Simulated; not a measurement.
# WBa2ZnO6, PBE: a self-consistent calculation at fixed positions

Program: an electronic-structure code (development build), plane waves with its own PAW datasets. The cell is strained, with displaced atoms. It was generated, and needn't be a real material.

## Input

Lengths are in Å, energies in eV and positions fractional. Keys for the starting density, mixing and convergence are left out.

```yaml
crystal:
  lattice:
    - [-0.200808, 4.345106, 4.200116]
    - [3.99436, 0.006358, 3.99295]
    - [3.987621, 4.131201, 0.013097]
  atoms:
    - { symbol: W, position: [0.995065, 0.984999, 0.029407] }
    - { symbol: Ba, position: [0.248359, 0.221583, 0.274497] }
    - { symbol: Ba, position: [0.763653, 0.774005, 0.715515] }
    - { symbol: Zn, position: [0.501638, 0.483836, 0.490624] }
    - { symbol: O, position: [0.759767, 0.190588, 0.250689] }
    - { symbol: O, position: [0.221977, 0.746907, 0.24372] }
    - { symbol: O, position: [0.213124, 0.740199, 0.786832] }
    - { symbol: O, position: [0.79583, 0.233203, 0.7535] }
    - { symbol: O, position: [0.229893, 0.232872, 0.771991] }
    - { symbol: O, position: [0.7624, 0.771083, 0.251752] }
kpoints:
  mp_grid: { grid: [4, 4, 4], shift: [0.0, 0.5, 0.0] }
magnetization:
  spin_polarized: false
scf:
  occupations: { method: fermi_dirac }
  lower_state_search: "off"
hamiltonian:
  pseudopotentials: { kind: paw }
  xc: pbe
basis:
  ecutwfc: 420
```

## Result

- Free energy: -29015.5827 eV per cell, -2901.5583 eV per atom (its zero depends on the PAW datasets)
- Energy extrapolated to zero smearing: -29015.5827 eV per cell
- Valence electrons: 82
- k-points at the start of the run: 32
- Spin: not polarised

Electrons near each atom are the smooth valence density's integral over a sphere (radii in Å: W 1.40, Ba 1.40, Zn 1.40, O 0.95). The spheres may overlap, only waves up to 11 Å⁻¹ are summed, and the values aren't ionic charges.

| Atom | Electrons |
|---|---|
| W 1 | 13.87 |
| Ba 2 | 7.38 |
| Ba 3 | 7.42 |
| Zn 4 | 11.07 |
| O 5 | 5.86 |
| O 6 | 5.75 |
| O 7 | 5.68 |
| O 8 | 5.67 |
| O 9 | 5.69 |
| O 10 | 5.78 |

Long-wave Fourier components of the smooth valence density, as its integral over the cell times exp(-iG·r), in electrons:

| h k l | d, Å | Re | Im |
|---|---|---|---|
| 1 0 0 | 5.016 | 6.26 | 0.37 |
| 1 1 1 | 4.701 | 5.30 | -1.82 |
| 0 1 0 | 4.691 | 5.57 | 0.35 |
| 0 0 1 | 4.689 | -0.03 | -2.50 |
| 1 0 1 | 4.227 | 19.0 | -1.33 |
| 0 1 1 | 4.084 | 18.8 | -0.97 |
| 1 1 0 | 4.082 | 18.3 | 5.37 |
| 2 1 1 | 3.014 | 14.2 | 3.86 |
| 1 -1 0 | 3.010 | 14.1 | 0.76 |
| 1 0 -1 | 2.955 | 13.1 | -2.72 |
| 1 1 2 | 2.869 | 12.4 | -1.68 |
| 0 1 -1 | 2.864 | 11.5 | 4.00 |
| 1 2 1 | 2.824 | 13.0 | 0.40 |
| 2 0 1 | 2.618 | -2.56 | -0.60 |

This state isn't known to be the ground state.
